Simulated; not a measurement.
# Y2Se6Ag2Ba2, r2SCAN: a self-consistent calculation at fixed positions

Program: an electronic-structure code (development build), plane waves with its own PAW datasets. The cell is a slab in vacuum. It was generated, and needn't be a real material.

## Input

Lengths are in Å, energies in eV and positions fractional. Keys for the starting density, mixing and convergence are left out.

```yaml
crystal:
  lattice:
    - [7.282226, 0.0, 0.0]
    - [-1.406188, 11.44384, 0.0]
    - [0.0, 0.0, 20.30878156]
  atoms:
    - { symbol: "Y", position: [0.004629, 0.983696, 0.42329141] }
    - { symbol: "Y", position: [0.083785, 0.43137, 0.50429702] }
    - { symbol: Se, position: [0.810053, 0.877201, 0.52886897] }
    - { symbol: Se, position: [0.40314, 0.328371, 0.58146184] }
    - { symbol: Se, position: [0.307848, 0.020375, 0.48151797] }
    - { symbol: Se, position: [0.767929, 0.49908, 0.45757614] }
    - { symbol: Ag, position: [0.989686, 0.699568, 0.48333824] }
    - { symbol: Ag, position: [0.143921, 0.148441, 0.55517843] }
    - { symbol: Se, position: [0.882173, 0.179966, 0.48649217] }
    - { symbol: Se, position: [0.22004, 0.676438, 0.56500934] }
    - { symbol: Ba, position: [0.580313, 0.749349, 0.43687167] }
    - { symbol: Ba, position: [0.517984, 0.24368, 0.41853816] }
kpoints:
  mp_grid: { grid: [3, 2, 1], shift: [0.0, 0.5, 0.0] }
magnetization:
  spin_polarized: false
scf:
  occupations: { method: fermi_dirac }
  lower_state_search: "off"
hamiltonian:
  pseudopotentials: { kind: paw }
  xc: r2scan
efield:
  axis: 3
  dipole_correction: true
  amplitude: -0.075
basis:
  ecutwfc: 500
```

## Result

- Free energy: -67733.2987 eV per cell, -5644.4416 eV per atom (its zero depends on the PAW datasets)
- Energy extrapolated to zero smearing: -67733.2157 eV per cell
- Valence electrons: 176
- k-points at the start of the run: 3
- Spin: not polarised

Electrons near each atom are the smooth valence density's integral over a sphere (radii in Å: Y 1.40, Se 1.40, Ag 1.40, Ba 1.40). The spheres may overlap, only waves up to 11 Å⁻¹ are summed, and the values aren't ionic charges.

| Atom | Electrons |
|---|---|
| Y 1 | 8.94 |
| Y 2 | 8.64 |
| Se 3 | 15.03 |
| Se 4 | 14.82 |
| Se 5 | 15.17 |
| Se 6 | 15.05 |
| Ag 7 | 18.13 |
| Ag 8 | 18.11 |
| Se 9 | 15.12 |
| Se 10 | 14.93 |
| Ba 11 | 7.38 |
| Ba 12 | 7.33 |

Long-wave Fourier components of the smooth valence density, as its integral over the cell times exp(-iG·r), in electrons:

| h k l | d, Å | Re | Im |
|---|---|---|---|
| 0 0 1 | 20.309 | -165 | 1.29 |
| 0 1 0 | 11.444 | 9.75 | -5.46 |
| 0 0 2 | 10.154 | 135 | -2.62 |
| 0 1 1 | 9.970 | -5.38 | 0.53 |
| 0 1 -1 | 9.970 | -13.9 | 7.12 |
| 0 1 2 | 7.595 | 2.09 | 4.89 |
| 0 1 -2 | 7.595 | 16.9 | -4.11 |
| 1 0 0 | 7.228 | 34.2 | -11.0 |
| 1 0 1 | 6.809 | -17.5 | 8.22 |
| 1 0 -1 | 6.809 | -52.1 | 9.71 |
| 0 0 3 | 6.770 | -95.7 | 3.31 |
| 1 -1 0 | 6.478 | 21.8 | -22.8 |
| 1 -1 1 | 6.172 | -26.4 | 26.9 |
| 1 -1 -1 | 6.172 | -11.4 | 15.1 |

This state isn't known to be the ground state.
